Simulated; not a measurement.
# EuNiGa3, PBE: a self-consistent calculation at fixed positions

Program: an electronic-structure code (development build), plane waves with its own PAW datasets. The cell is a known structure type with other elements put in, then strained and with its atoms displaced. It was generated, and needn't be a real material.

## Input

Lengths are in Å, energies in eV and positions fractional. Keys for the starting density, mixing and convergence are left out.

```yaml
crystal:
  lattice:
    - [0.008152, 4.394982, 0.005413]
    - [4.369095, 0.008152, -0.003041]
    - [2.19244, 2.194774, -5.487434]
  atoms:
    - { symbol: Eu, position: [0.168313, 0.186991, 0.717097] }
    - { symbol: Ni, position: [0.512479, 0.531119, 0.960755] }
    - { symbol: Ga, position: [0.900747, 0.390819, 0.212618] }
    - { symbol: Ga, position: [0.383803, 0.833395, 0.258467] }
    - { symbol: Ga, position: [0.685883, 0.777639, 0.493225] }
kpoints:
  mp_grid: { grid: [5, 5, 4], shift: [0.0, 0.0, 0.5] }
magnetization:
  spin_polarized: false
scf:
  occupations: { method: fermi_dirac }
  lower_state_search: "off"
hamiltonian:
  pseudopotentials: { kind: paw }
  xc: pbe
basis:
  ecutwfc: 420
```

## Result

- Free energy: -25950.1000 eV per cell, -5190.0200 eV per atom (its zero depends on the PAW datasets)
- Energy extrapolated to zero smearing: -25949.6398 eV per cell
- Valence electrons: 74
- k-points at the start of the run: 50
- Spin: not polarised

Electrons near each atom are the smooth valence density's integral over a sphere (radii in Å: Eu 1.40, Ni 1.38, Ga 1.40). The spheres may overlap, only waves up to 11 Å⁻¹ are summed, and the values aren't ionic charges.

| Atom | Electrons |
|---|---|
| Eu 1 | 14.68 |
| Ni 2 | 17.41 |
| Ga 3 | 11.97 |
| Ga 4 | 12.05 |
| Ga 5 | 12.20 |

Long-wave Fourier components of the smooth valence density, as its integral over the cell times exp(-iG·r), in electrons:

| h k l | d, Å | Re | Im |
|---|---|---|---|
| 0 0 1 | 5.489 | 3.73 | -5.44 |
| 1 0 0 | 4.084 | -12.9 | -0.52 |
| 1 0 1 | 4.077 | -0.22 | -2.81 |
| 0 1 1 | 4.061 | -6.40 | -3.78 |
| 0 1 0 | 4.057 | -11.5 | 4.68 |
| 1 1 1 | 3.104 | 13.2 | -3.41 |
| 1 -1 0 | 3.093 | 13.2 | 11.3 |
| 1 0 -1 | 2.816 | -15.1 | -4.83 |
| 1 0 2 | 2.809 | -20.3 | 5.16 |
| 0 1 2 | 2.807 | -20.0 | 12.1 |
| 0 1 -1 | 2.803 | -26.6 | -8.49 |
| 0 0 2 | 2.744 | -4.25 | 0.37 |
| 1 1 0 | 2.703 | -1.71 | -28.9 |
| 1 1 2 | 2.701 | 3.96 | 25.4 |

This state isn't known to be the ground state.
